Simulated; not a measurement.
# LiAgSi6, r2SCANh: a self-consistent calculation at fixed positions

Program: an electronic-structure code (development build), plane waves with its own PAW datasets. The cell is a known structure type with other elements put in, at an estimated volume. It was generated, and needn't be a real material.

## Input

Lengths are in Å, energies in eV and positions fractional. Keys for the starting density, mixing and convergence are left out.

```yaml
crystal:
  lattice:
    - [5.461474, 0.0, 0.0]
    - [-2.730737, 4.729778, 0.0]
    - [0.0, -3.153182, 4.91578]
  atoms:
    - { symbol: Li, position: [0.5, 0.0, 0.5] }
    - { symbol: Ag, position: [0.0, 0.0, 0.0] }
    - { symbol: Si, position: [0.399, 0.214, 0.24] }
    - { symbol: Si, position: [0.026, 0.425, 0.24] }
    - { symbol: Si, position: [0.815, 0.841, 0.24] }
    - { symbol: Si, position: [0.601, 0.786, 0.76] }
    - { symbol: Si, position: [0.974, 0.575, 0.76] }
    - { symbol: Si, position: [0.185, 0.159, 0.76] }
kpoints:
  mp_grid: { grid: [2, 3, 2], shift: [0, 0, 0] }
magnetization:
  spin_polarized: false
scf:
  occupations: { method: fermi_dirac, width: 0.0227 }
hamiltonian:
  pseudopotentials: { kind: paw }
  xc: r2scanh
basis:
  ecutwfc: 500
```

## Result

The hybrid ran on the mesh above. Its free energy and density were then corrected to a 4×5×4 mesh, by adding the change that an r2SCAN run showed between the two meshes.

- Free energy: -11624.3711 eV per cell, -1453.0464 eV per atom (its zero depends on the PAW datasets)
- Valence electrons: 46
- k-points at the start of the run: 8
- Spin: not polarised

Electrons near each atom are the smooth valence density's integral over a sphere (radii in Å: Li 1.40, Ag 1.40, Si 1.40). The spheres may overlap, only waves up to 11 Å⁻¹ are summed, and the values aren't ionic charges.

| Atom | Electrons |
|---|---|
| Li 1 | 3.18 |
| Ag 2 | 20.44 |
| Si 3 | 3.82 |
| Si 4 | 3.81 |
| Si 5 | 3.82 |
| Si 6 | 3.82 |
| Si 7 | 3.81 |
| Si 8 | 3.82 |

Long-wave Fourier components of the smooth valence density, as its integral over the cell times exp(-iG·r), in electrons:

| h k l | d, Å | Re | Im |
|---|---|---|---|
| 0 0 1 | 4.916 | 14.4 | 0.00 |
| 0 1 -1 | 4.504 | 15.7 | 0.00 |
| 1 0 0 | 4.504 | 15.7 | 0.00 |
| 1 -1 0 | 4.504 | 15.7 | 0.00 |
| 0 1 0 | 3.981 | 16.4 | 0.00 |
| 1 0 -1 | 3.981 | 16.4 | 0.00 |
| 1 -1 1 | 3.981 | 16.4 | 0.00 |
| 0 1 -2 | 2.908 | 14.4 | 0.00 |
| 1 0 1 | 2.908 | 14.4 | 0.00 |
| 1 -1 -1 | 2.908 | 14.4 | 0.00 |
| 1 1 -1 | 2.731 | 11.5 | 0.00 |
| 1 -2 1 | 2.731 | 11.5 | 0.00 |
| 2 -1 0 | 2.731 | 11.5 | 0.00 |
| 0 1 1 | 2.503 | 8.54 | 0.00 |

This state isn't known to be the ground state.
